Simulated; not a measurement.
# Ti2P2, PBE +U: a self-consistent calculation at fixed positions

Program: an electronic-structure code (development build), plane waves with its own PAW datasets. The cell is a known structure type with other elements put in, at an estimated volume. It was generated, and needn't be a real material.

## Input

Lengths are in Å, energies in eV and positions fractional. Keys for the starting density, mixing and convergence are left out.

```yaml
crystal:
  lattice:
    - [5.09603607, 2.54801803, 2.54801803]
    - [2.54801803, 5.09603607, 2.54801803]
    - [2.54801803, 2.54801803, 5.09603607]
  symmetry: { detect: false, time_reversal: true }
  atoms:
    - { symbol: Ti, position: [0.0, 0.0, 0.0], spin: 1.0 }
    - { symbol: Ti, position: [0.5, 0.5, 0.5], spin: 1.0 }
    - { symbol: P, position: [0.25, 0.25, 0.25] }
    - { symbol: P, position: [0.75, 0.75, 0.75] }
kpoints:
  mp_grid: { grid: [6, 6, 6], shift: [0.5, 0.5, 0.5] }
magnetization:
  spin_polarized: true
scf:
  occupations: { method: fermi_dirac }
hamiltonian:
  pseudopotentials: { kind: paw }
  xc: pbe
  hubbard:
    projectors: all-electron-ortho-atomic
    sites: [{ species: Ti, l: d, u_eff: 1.94 }]
basis:
  ecutwfc: 420
```

## Result

- Free energy: -6511.1636 eV per cell, -1627.7909 eV per atom (its zero depends on the PAW datasets)
- Energy extrapolated to zero smearing: -6511.1246 eV per cell
- Valence electrons: 34
- k-points at the start of the run: 108
- Spin: collinear
- Total spin moment of the cell: about 0.0 μB

Electrons near each atom are the smooth valence density's integral over a sphere (radii in Å: Ti 1.40, P 1.39). The spheres may overlap, only waves up to 11 Å⁻¹ are summed, and the values aren't ionic charges. The spin moments are the program's own, from other spheres that don't overlap.

| Atom | Electrons | Spin moment, μB |
|---|---|---|
| Ti 1 | 10.90 | 0.43 |
| Ti 2 | 10.90 | -0.43 |
| P 3 | 4.79 | 0.00 |
| P 4 | 4.79 | 0.00 |

Long-wave Fourier components of the smooth valence density, as the integral over the cell of the density times exp(-iG·r), in electrons:

| h k l | d, Å | Re | Im |
|---|---|---|---|
| 0 1 1 | 2.942 | 10.8 | 0.00 |
| 1 0 1 | 2.942 | 10.8 | 0.00 |
| 1 1 0 | 2.942 | 10.8 | 0.00 |
| 2 2 2 | 2.942 | 10.8 | 0.00 |
| 1 2 1 | 2.548 | 14.8 | 0.00 |
| 1 1 2 | 2.548 | 14.8 | 0.00 |
| 2 1 1 | 2.548 | 14.8 | 0.00 |
| 0 1 -1 | 1.802 | 8.45 | 0.00 |
| 1 0 -1 | 1.802 | 8.45 | 0.00 |
| 1 -1 0 | 1.802 | 8.45 | 0.00 |
| 2 3 3 | 1.802 | 8.44 | 0.00 |
| 3 2 3 | 1.802 | 8.44 | 0.00 |
| 3 3 2 | 1.802 | 8.44 | 0.00 |
| 0 0 2 | 1.536 | 6.75 | 0.00 |

This state isn't known to be the ground state.
